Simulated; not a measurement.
# I2Yb2O4H8, PBE: a self-consistent calculation at fixed positions

Program: an electronic-structure code (development build), plane waves with its own PAW datasets. The cell is a known structure type with other elements put in, then strained and with its atoms displaced. It was generated, and needn't be a real material.

## Input

Lengths are in Å, energies in eV and positions fractional. Keys for the starting density, mixing and convergence are left out.

```yaml
crystal:
  lattice:
    - [5.618667, 0.016929, 0.010518]
    - [2.77138, 6.404826, 0.011646]
    - [1.179356, 3.146946, 6.273549]
  atoms:
    - { symbol: I, position: [0.251719, 0.129697, 0.224849] }
    - { symbol: I, position: [0.746035, 0.8587, 0.77852] }
    - { symbol: Yb, position: [0.297093, 0.401466, 0.483685] }
    - { symbol: Yb, position: [0.703109, 0.589195, 0.52395] }
    - { symbol: O, position: [0.980644, 0.695236, 0.312673] }
    - { symbol: O, position: [0.013373, 0.29423, 0.694725] }
    - { symbol: O, position: [0.610011, 0.48037, 0.315837] }
    - { symbol: O, position: [0.400832, 0.511987, 0.695464] }
    - { symbol: H, position: [0.989838, 0.697561, 0.173679] }
    - { symbol: H, position: [0.020357, 0.296566, 0.834062] }
    - { symbol: H, position: [0.07944, 0.801309, 0.289845] }
    - { symbol: H, position: [0.926253, 0.183241, 0.70569] }
    - { symbol: H, position: [0.563889, 0.626117, 0.180087] }
    - { symbol: H, position: [0.442661, 0.372371, 0.829222] }
    - { symbol: H, position: [0.735306, 0.361507, 0.272264] }
    - { symbol: H, position: [0.26945, 0.63722, 0.737171] }
kpoints:
  mp_grid: { grid: [4, 3, 3], shift: [0.5, 0.0, 0.0] }
magnetization:
  spin_polarized: false
scf:
  occupations: { method: fermi_dirac }
  lower_state_search: "off"
hamiltonian:
  pseudopotentials: { kind: paw }
  xc: pbe
basis:
  ecutwfc: 420
```

## Result

- Free energy: -45012.1967 eV per cell, -2813.2623 eV per atom (its zero depends on the PAW datasets)
- Energy extrapolated to zero smearing: -45012.1234 eV per cell
- Valence electrons: 114
- k-points at the start of the run: 18
- Spin: not polarised

Electrons near each atom are the smooth valence density's integral over a sphere (radii in Å: I 1.40, Yb 1.40, O 0.95, H 0.66). The spheres may overlap, only waves up to 11 Å⁻¹ are summed, and the values aren't ionic charges.

| Atom | Electrons |
|---|---|
| I 1 | 15.10 |
| I 2 | 15.10 |
| Yb 3 | 22.67 |
| Yb 4 | 22.78 |
| O 5 | 6.10 |
| O 6 | 6.07 |
| O 7 | 6.10 |
| O 8 | 6.10 |
| H 9 | 1.02 |
| H 10 | 0.94 |
| H 11 | 0.90 |
| H 12 | 0.88 |
| H 13 | 0.98 |
| H 14 | 1.05 |
| H 15 | 0.97 |
| H 16 | 0.89 |

Long-wave Fourier components of the smooth valence density, as its integral over the cell times exp(-iG·r), in electrons:

| h k l | d, Å | Re | Im |
|---|---|---|---|
| 0 0 1 | 6.268 | -44.9 | 1.18 |
| 0 1 0 | 5.715 | -32.4 | -0.67 |
| 0 1 1 | 5.680 | 29.4 | -0.12 |
| 1 0 0 | 5.148 | -9.02 | 0.43 |
| 1 1 0 | 4.806 | -25.4 | -1.55 |
| 1 1 1 | 4.701 | -2.44 | 0.17 |
| 1 0 -1 | 4.029 | 31.3 | 0.52 |
| 1 0 1 | 3.930 | -11.1 | -0.78 |
| 0 1 -1 | 3.511 | 46.1 | 2.40 |
| 0 1 2 | 3.486 | -38.0 | -0.38 |
| 1 2 1 | 3.391 | -25.6 | -1.31 |
| 1 -1 -1 | 3.293 | 3.15 | -0.23 |
| 1 1 -1 | 3.293 | 11.5 | 0.45 |
| 1 -1 0 | 3.272 | 47.7 | -1.63 |

This state isn't known to be the ground state.
